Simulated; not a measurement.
# ScOs, PBE: a self-consistent calculation at fixed positions

Program: an electronic-structure code (development build), plane waves with its own PAW datasets. The cell is a known structure type with other elements put in, then strained and with its atoms displaced. It was generated, and needn't be a real material.

## Input

Lengths are in Å, energies in eV and positions fractional. Keys for the starting density, mixing and convergence are left out.

```yaml
crystal:
  lattice:
    - [3.20923, -0.005711, -0.007367]
    - [-0.005711, 3.194949, 0.041409]
    - [-0.007367, 0.041409, 3.186024]
  atoms:
    - { symbol: Sc, position: [0.496192, 0.505127, 0.509491] }
    - { symbol: Os, position: [0.99845, 0.992034, 0.994659] }
kpoints:
  mp_grid: { grid: [6, 6, 6], shift: [0.5, 0.5, 0.5] }
magnetization:
  spin_polarized: false
scf:
  occupations: { method: fermi_dirac }
  lower_state_search: "off"
hamiltonian:
  pseudopotentials: { kind: paw }
  xc: pbe
basis:
  ecutwfc: 420
```

## Result

- Free energy: -13520.8472 eV per cell, -6760.4236 eV per atom (its zero depends on the PAW datasets)
- Energy extrapolated to zero smearing: -13520.7989 eV per cell
- Valence electrons: 27
- k-points at the start of the run: 108
- Spin: not polarised

Electrons near each atom are the smooth valence density's integral over a sphere (radii in Å: Sc 1.40, Os 1.40). The spheres may overlap, only waves up to 11 Å⁻¹ are summed, and the values aren't ionic charges.

| Atom | Electrons |
|---|---|
| Sc 1 | 10.01 |
| Os 2 | 14.85 |

Long-wave Fourier components of the smooth valence density, as its integral over the cell times exp(-iG·r), in electrons:

| h k l | d, Å | Re | Im |
|---|---|---|---|
| 1 0 0 | 3.209 | 2.98 | -0.07 |
| 0 1 0 | 3.194 | 2.95 | 0.71 |
| 0 0 1 | 3.185 | 2.95 | 0.73 |
| 0 1 1 | 2.285 | 11.2 | 0.10 |
| 1 -1 0 | 2.268 | 11.1 | 0.01 |
| 1 0 -1 | 2.266 | 11.1 | 0.25 |
| 1 1 0 | 2.260 | 11.0 | 0.34 |
| 1 0 1 | 2.256 | 11.0 | 0.10 |
| 0 1 -1 | 2.227 | 10.8 | 0.23 |
| 1 -1 -1 | 1.867 | 0.76 | -0.75 |
| 1 1 1 | 1.857 | 0.72 | 0.65 |
| 1 1 -1 | 1.830 | 0.68 | -0.07 |
| 1 -1 1 | 1.829 | 0.67 | -0.02 |
| 2 0 0 | 1.605 | 5.81 | 0.19 |

This state isn't known to be the ground state.
